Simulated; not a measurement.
# Rb3Au3Sb2, a composed functional: a self-consistent calculation at fixed positions

Program: an electronic-structure code (development build), plane waves with its own PAW datasets. The cell is a slab in vacuum. It was generated, and needn't be a real material.

## Input

Lengths are in Å, energies in eV and positions fractional. Keys for the starting density, mixing and convergence are left out.

```yaml
crystal:
  lattice:
    - [6.482836, 0.0, 0.0]
    - [0.023123, -8.183257, 0.0]
    - [0.0, 0.0, 21.21574692]
  atoms:
    - { symbol: Rb, position: [0.461178, 0.463614, 0.40064581] }
    - { symbol: Rb, position: [0.973135, 0.168089, 0.43770981] }
    - { symbol: Rb, position: [0.472419, 0.474705, 0.5993542] }
    - { symbol: Au, position: [0.2187, 0.82015, 0.51598065] }
    - { symbol: Au, position: [0.451774, 0.971115, 0.40281207] }
    - { symbol: Au, position: [0.718722, 0.81034, 0.51641195] }
    - { symbol: Sb, position: [0.960444, 0.562361, 0.5149567] }
    - { symbol: Sb, position: [0.455758, 0.067066, 0.5192268] }
kpoints:
  mp_grid: { grid: [3, 3, 1], shift: [0.5, 0.0, 0.0] }
magnetization:
  spin_polarized: false
scf:
  occupations: { method: fermi_dirac }
  lower_state_search: "off"
hamiltonian:
  pseudopotentials: { kind: paw }
  xc: { exchange: b88, correlation: pbe }
efield:
  axis: 3
  dipole_correction: true
  amplitude: 0.291
basis:
  ecutwfc: 420
```

## Result

- Free energy: -62423.4708 eV per cell, -7802.9338 eV per atom (its zero depends on the PAW datasets)
- Energy extrapolated to zero smearing: -62423.4108 eV per cell
- Valence electrons: 114
- k-points at the start of the run: 5
- Spin: not polarised

Electrons near each atom are the smooth valence density's integral over a sphere (radii in Å: Rb 1.40, Au 1.40, Sb 1.40). The spheres may overlap, only waves up to 11 Å⁻¹ are summed, and the values aren't ionic charges.

| Atom | Electrons |
|---|---|
| Rb 1 | 7.44 |
| Rb 2 | 7.46 |
| Rb 3 | 7.45 |
| Au 4 | 17.86 |
| Au 5 | 17.78 |
| Au 6 | 17.84 |
| Sb 7 | 13.18 |
| Sb 8 | 13.23 |

Long-wave Fourier components of the smooth valence density, as its integral over the cell times exp(-iG·r), in electrons:

| h k l | d, Å | Re | Im |
|---|---|---|---|
| 0 0 1 | 21.216 | -105 | -7.24 |
| 0 0 2 | 10.608 | 81.4 | 9.56 |
| 0 1 0 | 8.183 | 20.2 | 25.8 |
| 0 1 1 | 7.635 | -23.3 | -35.6 |
| 0 1 -1 | 7.635 | -15.0 | -16.1 |
| 0 0 3 | 7.072 | -52.9 | -4.74 |
| 1 0 0 | 6.483 | -22.9 | -7.17 |
| 0 1 2 | 6.479 | 24.5 | 41.1 |
| 0 1 -2 | 6.479 | 8.41 | 10.8 |
| 1 0 1 | 6.200 | 15.0 | 12.0 |
| 1 0 -1 | 6.200 | 20.3 | -0.60 |
| 1 0 2 | 5.532 | -0.36 | -11.4 |
| 1 0 -2 | 5.532 | -8.57 | 7.33 |
| 0 1 3 | 5.351 | -24.0 | -39.7 |

This state isn't known to be the ground state.
